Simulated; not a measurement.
# FeK2Br6, PBE +U: a self-consistent calculation at fixed positions

Program: an electronic-structure code (development build), plane waves with its own PAW datasets. The cell is a known structure type with other elements put in, then strained and with its atoms displaced. It was generated, and needn't be a real material.

## Input

Lengths are in Å, energies in eV and positions fractional. Keys for the starting density, mixing and convergence are left out.

```yaml
crystal:
  lattice:
    - [-0.04381, 5.373891, 5.110965]
    - [5.229213, -0.088182, 5.155338]
    - [5.260882, 5.449934, -0.119852]
  atoms:
    - { symbol: Fe, position: [0.982614, 0.001244, 0.024723] }
    - { symbol: K, position: [0.292809, 0.231659, 0.203599] }
    - { symbol: K, position: [0.763607, 0.724454, 0.755202] }
    - { symbol: Br, position: [0.734012, 0.162609, 0.297263] }
    - { symbol: Br, position: [0.309975, 0.72152, 0.243207] }
    - { symbol: Br, position: [0.25069, 0.740077, 0.738801] }
    - { symbol: Br, position: [0.797461, 0.223133, 0.702841] }
    - { symbol: Br, position: [0.23191, 0.210507, 0.775246] }
    - { symbol: Br, position: [0.752982, 0.842883, 0.231115] }
kpoints:
  mp_grid: { grid: [3, 3, 3], shift: [0.0, 0.0, 0.5] }
magnetization:
  spin_polarized: false
scf:
  occupations: { method: gaussian, width: 0.0302 }
hamiltonian:
  pseudopotentials: { kind: paw }
  xc: pbe
  hubbard:
    projectors: all-electron-ortho-atomic
    sites: [{ species: Fe, l: d, u_eff: 2.1 }]
basis:
  ecutwfc: 420
```

## Result

- Free energy: -24258.6794 eV per cell, -2695.4088 eV per atom (its zero depends on the PAW datasets)
- Energy extrapolated to zero smearing: -24258.6736 eV per cell
- Valence electrons: 76
- k-points at the start of the run: 14
- Spin: not polarised

Electrons near each atom are the smooth valence density's integral over a sphere (radii in Å: Fe 1.40, K 1.40, Br 1.40). The spheres may overlap, only waves up to 11 Å⁻¹ are summed, and the values aren't ionic charges.

| Atom | Electrons |
|---|---|
| Fe 1 | 15.84 |
| K 2 | 7.79 |
| K 3 | 7.78 |
| Br 4 | 6.11 |
| Br 5 | 5.98 |
| Br 6 | 5.96 |
| Br 7 | 5.98 |
| Br 8 | 6.04 |
| Br 9 | 6.34 |

Eigenvalues of the Hubbard occupation matrices (for one spin):

- Fe 1 3d: 0.28 0.43 0.72 0.96 0.99

Long-wave Fourier components of the smooth valence density, as its integral over the cell times exp(-iG·r), in electrons:

| h k l | d, Å | Re | Im |
|---|---|---|---|
| 0 0 1 | 6.210 | 14.8 | -1.71 |
| 0 1 0 | 6.158 | 21.2 | -0.07 |
| 1 0 0 | 6.094 | 12.8 | 1.66 |
| 1 1 1 | 6.025 | 16.8 | -1.10 |
| 1 0 1 | 5.454 | 10.5 | 1.44 |
| 0 1 1 | 5.266 | 9.94 | -6.32 |
| 1 1 0 | 5.191 | 10.8 | 4.78 |
| 0 1 -1 | 3.819 | 16.3 | 5.90 |
| 1 -1 0 | 3.793 | 16.6 | 5.40 |
| 1 1 2 | 3.784 | 15.8 | -3.76 |
| 1 0 -1 | 3.724 | 14.7 | -5.76 |
| 2 1 1 | 3.703 | 17.2 | 5.04 |
| 1 2 1 | 3.671 | 19.9 | 1.15 |
| 1 0 2 | 3.294 | 10.6 | -2.14 |

This state isn't known to be the ground state.
